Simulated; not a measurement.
# Na4Cd8, a composed functional: a self-consistent calculation at fixed positions

Program: an electronic-structure code (development build), plane waves with its own PAW datasets. The cell is a known structure type with other elements put in, at an estimated volume, with no exact symmetry. It was generated, and needn't be a real material.

## Input

Lengths are in Å, energies in eV and positions fractional. Keys for the starting density, mixing and convergence are left out.

```yaml
crystal:
  lattice:
    - [5.64495633, -0.03524582, 0.01433019]
    - [-2.8530019, 4.85538864, 0.14205124]
    - [0.02381395, 0.28633892, 9.65441178]
  atoms:
    - { symbol: Na, position: [0.320492, 0.6668, 0.568602] }
    - { symbol: Na, position: [0.692725, 0.330764, 0.064024] }
    - { symbol: Na, position: [0.32149, 0.669777, 0.922583] }
    - { symbol: Na, position: [0.673283, 0.353741, 0.427213] }
    - { symbol: Cd, position: [0.012177, 0.005364, 0.49798] }
    - { symbol: Cd, position: [0.990097, 0.012084, 0.99372] }
    - { symbol: Cd, position: [0.170304, 0.357868, 0.273353] }
    - { symbol: Cd, position: [0.809099, 0.15042, 0.740703] }
    - { symbol: Cd, position: [0.663251, 0.826448, 0.248081] }
    - { symbol: Cd, position: [0.83072, 0.661042, 0.749028] }
    - { symbol: Cd, position: [0.179865, 0.825916, 0.239867] }
    - { symbol: Cd, position: [0.354561, 0.190335, 0.763275] }
kpoints:
  mp_grid: { grid: [4, 4, 2], shift: [0.0, 0.0, 0.5] }
magnetization:
  spin_polarized: false
scf:
  occupations: { method: fermi_dirac }
  lower_state_search: "off"
hamiltonian:
  pseudopotentials: { kind: paw }
  xc: { exchange: r2scan, correlation: pbesol }
basis:
  ecutwfc: 500
```

## Result

- Free energy: -72178.2146 eV per cell, -6014.8512 eV per atom (its zero depends on the PAW datasets)
- Energy extrapolated to zero smearing: -72178.1606 eV per cell
- Valence electrons: 196
- k-points at the start of the run: 16
- Spin: not polarised

Electrons near each atom are the smooth valence density's integral over a sphere (radii in Å: Na 1.40, Cd 1.40). The spheres may overlap, only waves up to 11 Å⁻¹ are summed, and the values aren't ionic charges.

| Atom | Electrons |
|---|---|
| Na 1 | 8.30 |
| Na 2 | 8.30 |
| Na 3 | 8.31 |
| Na 4 | 8.31 |
| Cd 5 | 18.84 |
| Cd 6 | 18.82 |
| Cd 7 | 18.92 |
| Cd 8 | 18.88 |
| Cd 9 | 18.88 |
| Cd 10 | 18.90 |
| Cd 11 | 18.87 |
| Cd 12 | 18.90 |

Long-wave Fourier components of the smooth valence density, as its integral over the cell times exp(-iG·r), in electrons:

| h k l | d, Å | Re | Im |
|---|---|---|---|
| 0 0 1 | 9.641 | -1.02 | 1.11 |
| 1 -1 0 | 4.901 | 29.2 | 2.92 |
| 1 0 0 | 4.847 | 31.4 | 1.39 |
| 0 1 0 | 4.831 | 29.8 | 0.46 |
| 0 0 2 | 4.820 | -47.0 | 5.81 |
| 0 1 1 | 4.428 | 23.0 | 3.49 |
| 1 -1 -1 | 4.415 | -21.8 | -3.75 |
| 1 0 1 | 4.393 | -21.2 | 0.02 |
| 1 -1 1 | 4.324 | 17.6 | 1.41 |
| 1 0 -1 | 4.271 | 18.3 | 4.39 |
| 0 1 -1 | 4.218 | -16.6 | -1.64 |
| 0 1 2 | 3.520 | 15.6 | -7.34 |
| 1 -1 -2 | 3.482 | 9.72 | -6.98 |
| 1 0 2 | 3.480 | 19.3 | -1.86 |

This state isn't known to be the ground state.
